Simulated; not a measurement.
# Na2O8Pt6, PBE: a self-consistent calculation at fixed positions

Program: an electronic-structure code (development build), plane waves with its own PAW datasets. The cell is strained, with displaced atoms. It was generated, and needn't be a real material.

## Input

Lengths are in Å, energies in eV and positions fractional. Keys for the starting density, mixing and convergence are left out.

```yaml
crystal:
  lattice:
    - [5.831269, 0.035287, 0.103097]
    - [0.035287, 5.460452, 0.023975]
    - [0.103097, 0.023975, 5.691718]
  atoms:
    - { symbol: Na, position: [0.003177, 0.009274, 0.989255] }
    - { symbol: Na, position: [0.502686, 0.480182, 0.510861] }
    - { symbol: O, position: [0.249529, 0.257, 0.220547] }
    - { symbol: O, position: [0.239257, 0.736375, 0.757121] }
    - { symbol: O, position: [0.763509, 0.762445, 0.253932] }
    - { symbol: O, position: [0.735211, 0.236506, 0.760142] }
    - { symbol: O, position: [0.75424, 0.75578, 0.744831] }
    - { symbol: O, position: [0.745794, 0.242264, 0.28642] }
    - { symbol: O, position: [0.244566, 0.248248, 0.790186] }
    - { symbol: O, position: [0.239146, 0.764444, 0.229581] }
    - { symbol: Pt, position: [0.216223, 0.966699, 0.495534] }
    - { symbol: Pt, position: [0.506744, 0.747434, 0.022799] }
    - { symbol: Pt, position: [0.74004, 0.009531, 0.495584] }
    - { symbol: Pt, position: [0.511729, 0.269399, 0.013844] }
    - { symbol: Pt, position: [0.99784, 0.510523, 0.752528] }
    - { symbol: Pt, position: [0.998484, 0.491879, 0.243144] }
kpoints:
  mp_grid: { grid: [3, 4, 3], shift: [0.0, 0.0, 0.0] }
magnetization:
  spin_polarized: false
scf:
  occupations: { method: fermi_dirac }
  lower_state_search: "off"
hamiltonian:
  pseudopotentials: { kind: paw }
  xc: pbe
basis:
  ecutwfc: 420
```

## Result

- Free energy: -82638.6220 eV per cell, -5164.9139 eV per atom (its zero depends on the PAW datasets)
- Energy extrapolated to zero smearing: -82638.5529 eV per cell
- Valence electrons: 174
- k-points at the start of the run: 19
- Spin: not polarised

Electrons near each atom are the smooth valence density's integral over a sphere (radii in Å: Na 1.40, O 0.95, Pt 1.40). The spheres may overlap, only waves up to 11 Å⁻¹ are summed, and the values aren't ionic charges.

| Atom | Electrons |
|---|---|
| Na 1 | 8.63 |
| Na 2 | 8.50 |
| O 3 | 5.79 |
| O 4 | 5.78 |
| O 5 | 5.78 |
| O 6 | 5.79 |
| O 7 | 5.77 |
| O 8 | 5.93 |
| O 9 | 5.66 |
| O 10 | 5.83 |
| Pt 11 | 17.27 |
| Pt 12 | 17.25 |
| Pt 13 | 18.02 |
| Pt 14 | 17.52 |
| Pt 15 | 17.46 |
| Pt 16 | 17.38 |

Long-wave Fourier components of the smooth valence density, as its integral over the cell times exp(-iG·r), in electrons:

| h k l | d, Å | Re | Im |
|---|---|---|---|
| 1 0 0 | 5.828 | 3.27 | 2.39 |
| 0 0 1 | 5.689 | 2.89 | -3.10 |
| 0 1 0 | 5.460 | -1.13 | 1.04 |
| 1 0 1 | 4.146 | -13.0 | -0.60 |
| 1 1 0 | 4.009 | -4.33 | 3.99 |
| 1 0 -1 | 4.000 | -12.6 | -5.65 |
| 1 -1 0 | 3.960 | -11.6 | -1.69 |
| 0 1 1 | 3.956 | -14.6 | -3.42 |
| 0 1 -1 | 3.923 | -13.2 | -1.06 |
| 1 1 1 | 3.325 | -7.56 | -1.86 |
| 1 -1 1 | 3.279 | 5.16 | 1.80 |
| 1 1 -1 | 3.231 | -2.66 | -3.23 |
| 1 -1 -1 | 3.223 | 2.30 | 0.61 |
| 2 0 0 | 2.914 | 1.20 | -9.61 |

This state isn't known to be the ground state.
